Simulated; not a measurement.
# Cu2O6Ca4, r2SCAN +U: a self-consistent calculation at fixed positions

Program: an electronic-structure code (development build), plane waves with its own PAW datasets. The cell is a known structure type with other elements put in, at an estimated volume. It was generated, and needn't be a real material.

## Input

Lengths are in Å, energies in eV and positions fractional. Keys for the starting density, mixing and convergence are left out.

```yaml
crystal:
  lattice:
    - [2.40770339, 2.27038047, 0.0]
    - [4.81540678, -4.54076094, 0.0]
    - [1.52949574, 0.0, -10.69328369]
  atoms:
    - { symbol: Cu, position: [0.702, 0.351, 0.495] }
    - { symbol: Cu, position: [0.702, 0.851, 0.495] }
    - { symbol: O, position: [0.183, 0.0915, 0.503] }
    - { symbol: O, position: [0.183, 0.5915, 0.503] }
    - { symbol: O, position: [0.837, 0.4185, 0.323] }
    - { symbol: O, position: [0.837, 0.9185, 0.323] }
    - { symbol: Ca, position: [0.312, 0.156, 0.273] }
    - { symbol: Ca, position: [0.312, 0.656, 0.273] }
    - { symbol: Ca, position: [0.182, 0.091, 0.719] }
    - { symbol: Ca, position: [0.182, 0.591, 0.719] }
    - { symbol: O, position: [0.718, 0.359, 0.662] }
    - { symbol: O, position: [0.718, 0.859, 0.662] }
kpoints:
  mp_grid: { grid: [6, 3, 2], shift: [0.0, 0.0, 0.5] }
magnetization:
  spin_polarized: true
scf:
  occupations: { method: fermi_dirac }
hamiltonian:
  pseudopotentials: { kind: paw }
  xc: r2scan
  hubbard:
    projectors: all-electron-ortho-atomic
    sites: [{ species: Cu, l: d, u_eff: 6.25 }]
basis:
  ecutwfc: 500
```

## Result

- Free energy: -23964.7653 eV per cell, -1997.0638 eV per atom (its zero depends on the PAW datasets)
- Energy extrapolated to zero smearing: -23964.7220 eV per cell
- Valence electrons: 114
- k-points at the start of the run: 18
- Spin: collinear
- Total spin moment of the cell: about 2.3 μB

Electrons near each atom are the smooth valence density's integral over a sphere (radii in Å: Cu 1.40, O 0.95, Ca 1.40). The spheres may overlap, only waves up to 11 Å⁻¹ are summed, and the values aren't ionic charges. The spin moments are the program's own, from other spheres that don't overlap.

| Atom | Electrons | Spin moment, μB |
|---|---|---|
| Cu 1 | 18.89 | 0.72 |
| Cu 2 | 18.89 | 0.72 |
| O 3 | 5.55 | 0.40 |
| O 4 | 5.55 | 0.40 |
| O 5 | 5.71 | 0.02 |
| O 6 | 5.71 | 0.02 |
| Ca 7 | 8.57 | 0.00 |
| Ca 8 | 8.57 | 0.00 |
| Ca 9 | 8.57 | 0.00 |
| Ca 10 | 8.57 | 0.00 |
| O 11 | 5.72 | 0.04 |
| O 12 | 5.72 | 0.04 |

Long-wave Fourier components of the smooth valence density, as its integral over the cell times exp(-iG·r), in electrons:

| h k l | d, Å | Re | Im |
|---|---|---|---|
| 0 0 1 | 10.693 | -66.9 | -1.64 |
| 0 0 2 | 5.347 | 3.60 | -0.93 |
| 0 0 3 | 3.564 | -7.66 | 1.48 |
| 0 2 0 | 3.288 | -1.45 | 15.5 |
| 1 0 0 | 3.288 | -1.45 | 15.5 |
| 0 2 1 | 3.233 | 3.60 | -20.9 |
| 1 0 1 | 3.233 | 3.60 | -20.9 |
| 0 2 -1 | 3.060 | 3.29 | -27.2 |
| 1 0 -1 | 3.060 | 3.29 | -27.2 |
| 0 2 2 | 2.931 | -8.22 | 31.0 |
| 1 0 2 | 2.931 | -8.22 | 31.0 |
| 0 2 -2 | 2.686 | -5.78 | 26.4 |
| 1 0 -2 | 2.686 | -5.78 | 26.4 |
| 0 0 4 | 2.673 | 44.6 | 3.15 |

This state isn't known to be the ground state.
